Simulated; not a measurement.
# Ta2S6Ag2, PBE: a self-consistent calculation at fixed positions

Program: an electronic-structure code (development build), plane waves with its own PAW datasets. The cell matches entry 1509528 of the Crystallography Open Database, at 1.001 times its volume per atom.

## Input

Lengths are in Å, energies in eV and positions fractional. Keys for the starting density, mixing and convergence are left out.

```yaml
crystal:
  lattice:
    - [3.376469, 0.0, 0.0]
    - [1.688234, -7.032418, 0.0]
    - [0.0, 0.0, -7.750824]
  atoms:
    - { symbol: Ta, position: [0.2621, 0.4758, 0.75], spin: 0.1 }
    - { symbol: Ta, position: [0.7379, 0.5242, 0.25], spin: 0.1 }
    - { symbol: S, position: [0.893, 0.214, 0.75], spin: 0.1 }
    - { symbol: S, position: [0.107, 0.786, 0.25], spin: 0.1 }
    - { symbol: Ag, position: [0.0, 0.0, 0.5], spin: 0.1 }
    - { symbol: Ag, position: [0.0, 0.0, 0.0], spin: 0.1 }
    - { symbol: S, position: [0.672, 0.656, 0.575], spin: 0.1 }
    - { symbol: S, position: [0.328, 0.344, 0.075], spin: 0.1 }
    - { symbol: S, position: [0.328, 0.344, 0.425], spin: 0.1 }
    - { symbol: S, position: [0.672, 0.656, 0.925], spin: 0.1 }
kpoints:
  mp_grid: { grid: [6, 3, 3], shift: [0.5, 0.5, 0.0] }
magnetization:
  spin_polarized: true
scf:
  occupations: { method: fermi_dirac, width: 0.04 }
hamiltonian:
  pseudopotentials: { kind: paw }
  xc: pbe
basis:
  ecutwfc: 420
total_charge: 1.0
```

## Result

- Free energy: -40475.3646 eV per cell, -4047.5365 eV per atom (its zero depends on the PAW datasets)
- Energy extrapolated to zero smearing: -40475.3545 eV per cell
- Valence electrons: 99
- k-points at the start of the run: 18
- Spin: collinear, with every site's spin moment under 0.01 μB

Electrons near each atom are the smooth valence density's integral over a sphere (radii in Å: Ta 1.40, S 1.32, Ag 1.40). The spheres may overlap, only waves up to 11 Å⁻¹ are summed, and the values aren't ionic charges.

| Atom | Electrons |
|---|---|
| Ta 1 | 11.18 |
| Ta 2 | 11.18 |
| S 3 | 5.44 |
| S 4 | 5.44 |
| Ag 5 | 17.94 |
| Ag 6 | 17.94 |
| S 7 | 5.36 |
| S 8 | 5.36 |
| S 9 | 5.36 |
| S 10 | 5.36 |

Long-wave Fourier components of the smooth valence density, as its integral over the cell times exp(-iG·r), in electrons:

| h k l | d, Å | Re | Im |
|---|---|---|---|
| 0 1 0 | 7.032 | 3.65 | 0.00 |
| 0 1 1 | 5.208 | 5.03 | 0.00 |
| 0 1 -1 | 5.208 | -5.03 | 0.00 |
| 0 0 2 | 3.875 | 14.0 | 0.00 |
| 0 2 0 | 3.516 | 31.6 | 0.00 |
| 0 1 2 | 3.394 | 36.4 | 0.00 |
| 0 1 -2 | 3.394 | 36.4 | 0.00 |
| 1 0 0 | 3.283 | 24.8 | 0.00 |
| 1 1 0 | 3.283 | 24.8 | 0.00 |
| 0 2 1 | 3.202 | 3.14 | 0.00 |
| 0 2 -1 | 3.202 | -3.14 | 0.00 |
| 1 0 1 | 3.023 | 5.51 | 0.00 |
| 1 0 -1 | 3.023 | -5.51 | 0.00 |
| 1 1 1 | 3.023 | -5.51 | 0.00 |

This state isn't known to be the ground state.
